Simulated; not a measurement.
# Tl13, revPBE: a self-consistent calculation at fixed positions

Program: an electronic-structure code (development build), plane waves with its own PAW datasets. The system is an isolated atom, molecule or cluster in a periodic box.

## Input

Lengths are in Å, energies in eV and positions fractional. Keys for the starting density, mixing and convergence are left out.

```yaml
crystal:
  lattice:
    - [14.306095, 0.0, 0.0]
    - [0.0, 13.938649, 0.0]
    - [0.0, 0.0, 14.020412]
  atoms:
    - { symbol: Tl, position: [0.67175981, 0.595953201, 0.356703503] }
    - { symbol: Tl, position: [0.635785457, 0.684272357, 0.582516092] }
    - { symbol: Tl, position: [0.440114369, 0.636417724, 0.305674268] }
    - { symbol: Tl, position: [0.405578666, 0.726358438, 0.532652033] }
    - { symbol: Tl, position: [0.733386796, 0.457636864, 0.555238995] }
    - { symbol: Tl, position: [0.500478075, 0.502715674, 0.502487411] }
    - { symbol: Tl, position: [0.592437638, 0.273641562, 0.468361471] }
    - { symbol: Tl, position: [0.555862896, 0.36713611, 0.69218811] }
    - { symbol: Tl, position: [0.531655412, 0.410832964, 0.272045759] }
    - { symbol: Tl, position: [0.363426263, 0.317774281, 0.414642409] }
    - { symbol: Tl, position: [0.467800831, 0.58738226, 0.727954241] }
    - { symbol: Tl, position: [0.325815257, 0.402357713, 0.645791589] }
    - { symbol: Tl, position: [0.266613204, 0.542025583, 0.44540666] }
kpoints:
  mp_grid: { grid: [1, 1, 1], shift: [0.0, 0.0, 0.0] }
magnetization:
  spin_polarized: false
scf:
  occupations: { method: fermi_dirac }
  lower_state_search: "off"
hamiltonian:
  pseudopotentials: { kind: paw }
  xc: revpbe
total_charge: -1
basis:
  ecutwfc: 420
```

## Result

- Free energy: -148908.6273 eV per cell, -11454.5098 eV per atom (its zero depends on the PAW datasets)
- Energy extrapolated to zero smearing: -148908.3227 eV per cell
- Valence electrons: 170
- k-points at the start of the run: 1
- Spin: not polarised

Electrons near each atom are the smooth valence density's integral over a sphere (radii in Å: Tl 1.40). The spheres may overlap, only waves up to 11 Å⁻¹ are summed, and the values aren't ionic charges.

| Atom | Electrons |
|---|---|
| Tl 1 | 11.18 |
| Tl 2 | 11.19 |
| Tl 3 | 11.19 |
| Tl 4 | 11.19 |
| Tl 5 | 11.18 |
| Tl 6 | 11.27 |
| Tl 7 | 11.18 |
| Tl 8 | 11.20 |
| Tl 9 | 11.18 |
| Tl 10 | 11.19 |
| Tl 11 | 11.19 |
| Tl 12 | 11.18 |
| Tl 13 | 11.18 |

Long-wave Fourier components of the smooth valence density, as its integral over the cell times exp(-iG·r), in electrons:

| h k l | d, Å | Re | Im |
|---|---|---|---|
| 1 0 0 | 14.306 | -113 | -0.56 |
| 0 0 1 | 14.020 | -111 | 0.20 |
| 0 1 0 | 13.939 | -110 | 0.21 |
| 1 0 1 | 10.013 | 65.4 | -0.10 |
| 1 0 -1 | 10.013 | 67.5 | 0.13 |
| 1 1 0 | 9.983 | 68.4 | 0.07 |
| 1 -1 0 | 9.983 | 69.2 | 0.51 |
| 0 1 1 | 9.885 | 68.6 | -0.64 |
| 0 1 -1 | 9.885 | 65.6 | 0.07 |
| 1 1 1 | 8.132 | -34.1 | 0.30 |
| 1 1 -1 | 8.132 | -36.3 | 0.18 |
| 1 -1 1 | 8.132 | -39.8 | 0.33 |
| 1 -1 -1 | 8.132 | -32.3 | -0.72 |
| 2 0 0 | 7.153 | 19.8 | 0.33 |

This state isn't known to be the ground state.
